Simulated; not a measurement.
# Se4TiZrRh6B2Tm2, PBE: a self-consistent calculation at fixed positions

Program: an electronic-structure code (development build), plane waves with its own PAW datasets. The cell is a stack of two films. It was generated, and needn't be a real material.

## Input

Lengths are in Å, energies in eV and positions fractional. Keys for the starting density, mixing and convergence are left out.

```yaml
crystal:
  lattice:
    - [3.848319, 0.007538, -0.014634]
    - [-0.011541, -5.849111, 0.04642]
    - [-0.046509, -0.09636, 12.090267]
  atoms:
    - { symbol: Se, position: [0.360652, 0.253937, 0.198089] }
    - { symbol: Se, position: [0.360648, 0.752835, 0.363165] }
    - { symbol: Ti, position: [0.352822, 0.998226, 0.044644] }
    - { symbol: Se, position: [0.873027, 0.252545, 0.43789] }
    - { symbol: Se, position: [0.865235, 0.753775, 0.122069] }
    - { symbol: Zr, position: [0.855623, 0.008086, 0.28356] }
    - { symbol: Rh, position: [0.381201, 0.427346, 0.575736] }
    - { symbol: Rh, position: [0.372669, 0.92183, 0.818291] }
    - { symbol: Rh, position: [0.870397, 0.680511, 0.697053] }
    - { symbol: Rh, position: [0.867679, 0.179057, 0.937916] }
    - { symbol: Rh, position: [0.875902, 0.172724, 0.694313] }
    - { symbol: Rh, position: [0.871412, 0.676872, 0.937612] }
    - { symbol: B, position: [0.881106, 0.429646, 0.571321] }
    - { symbol: B, position: [0.8689, 0.93345, 0.817021] }
    - { symbol: Tm, position: [0.374709, 0.9275, 0.570152] }
    - { symbol: Tm, position: [0.400374, 0.425194, 0.816485] }
kpoints:
  mp_grid: { grid: [5, 3, 2], shift: [0.0, 0.5, 0.0] }
magnetization:
  spin_polarized: false
scf:
  occupations: { method: fermi_dirac }
  lower_state_search: "off"
hamiltonian:
  pseudopotentials: { kind: paw }
  xc: pbe
basis:
  ecutwfc: 420
```

## Result

- Free energy: -93119.1009 eV per cell, -5819.9438 eV per atom (its zero depends on the PAW datasets)
- Energy extrapolated to zero smearing: -93118.5578 eV per cell
- Valence electrons: 242
- k-points at the start of the run: 16
- Spin: not polarised

Electrons near each atom are the smooth valence density's integral over a sphere (radii in Å: Se 1.40, Ti 1.40, Zr 1.40, Rh 1.40, B 1.15, Tm 1.40). The spheres may overlap, only waves up to 11 Å⁻¹ are summed, and the values aren't ionic charges.

| Atom | Electrons |
|---|---|
| Se 1 | 15.22 |
| Se 2 | 15.19 |
| Ti 3 | 11.11 |
| Se 4 | 15.40 |
| Se 5 | 15.41 |
| Zr 6 | 10.40 |
| Rh 7 | 16.78 |
| Rh 8 | 16.85 |
| Rh 9 | 16.58 |
| Rh 10 | 16.47 |
| Rh 11 | 16.64 |
| Rh 12 | 16.52 |
| B 13 | 3.69 |
| B 14 | 3.92 |
| Tm 15 | 21.04 |
| Tm 16 | 21.14 |

Long-wave Fourier components of the smooth valence density, as its integral over the cell times exp(-iG·r), in electrons:

| h k l | d, Å | Re | Im |
|---|---|---|---|
| 0 0 1 | 12.089 | -0.51 | 42.3 |
| 0 0 2 | 6.044 | -7.06 | 0.40 |
| 0 1 0 | 5.848 | 20.2 | 0.05 |
| 0 1 1 | 5.298 | 5.35 | -5.47 |
| 0 1 -1 | 5.232 | 1.85 | 20.7 |
| 0 1 2 | 4.237 | 7.72 | -4.01 |
| 0 1 -2 | 4.170 | 1.64 | 7.68 |
| 0 0 3 | 4.030 | -8.60 | 11.8 |
| 1 0 0 | 3.848 | -7.21 | -3.42 |
| 1 0 -1 | 3.675 | 15.2 | 19.4 |
| 1 0 1 | 3.659 | 12.4 | 10.8 |
| 0 1 3 | 3.343 | 20.6 | 19.5 |
| 0 1 -3 | 3.294 | 1.50 | 13.0 |
| 1 0 -2 | 3.257 | 8.55 | 3.45 |

This state isn't known to be the ground state.
